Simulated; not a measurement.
# P4Nb4Zr4, a composed functional: a self-consistent calculation at fixed positions

Program: an electronic-structure code (development build), plane waves with its own PAW datasets. The cell is strained, with displaced atoms. It was generated, and needn't be a real material.

## Input

Lengths are in Å, energies in eV and positions fractional. Keys for the starting density, mixing and convergence are left out.

```yaml
crystal:
  lattice:
    - [6.753484, 0.131314, -0.060929]
    - [0.068089, 3.67196, 0.008793]
    - [-0.073766, 0.020531, 8.248063]
  atoms:
    - { symbol: P, position: [0.270299, 0.265502, 0.634292] }
    - { symbol: P, position: [0.244895, 0.741094, 0.141087] }
    - { symbol: P, position: [0.753264, 0.264361, 0.85265] }
    - { symbol: P, position: [0.738678, 0.739788, 0.351793] }
    - { symbol: Nb, position: [0.131703, 0.256646, 0.94102] }
    - { symbol: Nb, position: [0.368793, 0.729534, 0.439842] }
    - { symbol: Nb, position: [0.647942, 0.232828, 0.556006] }
    - { symbol: Nb, position: [0.86858, 0.746723, 0.060642] }
    - { symbol: Zr, position: [0.020781, 0.273821, 0.328205] }
    - { symbol: Zr, position: [0.462031, 0.774685, 0.832543] }
    - { symbol: Zr, position: [0.524444, 0.249704, 0.160554] }
    - { symbol: Zr, position: [0.968793, 0.760983, 0.660553] }
kpoints:
  mp_grid: { grid: [3, 5, 3], shift: [0.5, 0.0, 0.5] }
magnetization:
  spin_polarized: false
scf:
  occupations: { method: methfessel_paxton, width: 0.0379 }
  lower_state_search: "off"
hamiltonian:
  pseudopotentials: { kind: paw }
  xc: { exchange: r2scan, correlation: pbe }
basis:
  ecutwfc: 500
```

## Result

- Free energy: -38081.2972 eV per cell, -3173.4414 eV per atom (its zero depends on the PAW datasets)
- Energy extrapolated to zero smearing: -38081.2970 eV per cell
- Valence electrons: 120
- k-points at the start of the run: 23
- Spin: not polarised

Electrons near each atom are the smooth valence density's integral over a sphere (radii in Å: P 1.39, Nb 1.40, Zr 1.40). The spheres may overlap, only waves up to 11 Å⁻¹ are summed, and the values aren't ionic charges.

| Atom | Electrons |
|---|---|
| P 1 | 5.03 |
| P 2 | 5.07 |
| P 3 | 5.00 |
| P 4 | 5.10 |
| Nb 5 | 11.55 |
| Nb 6 | 11.57 |
| Nb 7 | 11.60 |
| Nb 8 | 11.57 |
| Zr 9 | 10.12 |
| Zr 10 | 10.09 |
| Zr 11 | 10.11 |
| Zr 12 | 10.07 |

Long-wave Fourier components of the smooth valence density, as its integral over the cell times exp(-iG·r), in electrons:

| h k l | d, Å | Re | Im |
|---|---|---|---|
| 0 0 1 | 8.247 | 0.04 | -0.69 |
| 1 0 0 | 6.749 | 0.41 | 0.58 |
| 1 0 -1 | 5.270 | 7.06 | -1.11 |
| 1 0 1 | 5.177 | 7.66 | -1.65 |
| 0 0 2 | 4.123 | 8.78 | -0.85 |
| 0 1 0 | 3.670 | -0.96 | -0.05 |
| 1 0 -2 | 3.547 | -11.3 | 0.86 |
| 1 0 2 | 3.491 | 11.3 | -0.42 |
| 2 0 0 | 3.374 | 12.2 | 2.44 |
| 0 1 1 | 3.360 | -4.40 | 2.25 |
| 0 1 -1 | 3.346 | 5.36 | -3.11 |
| 1 1 0 | 3.277 | -0.81 | 1.20 |
| 1 -1 0 | 3.174 | -2.43 | 1.67 |
| 2 0 -1 | 3.143 | -0.65 | 0.57 |

This state isn't known to be the ground state.
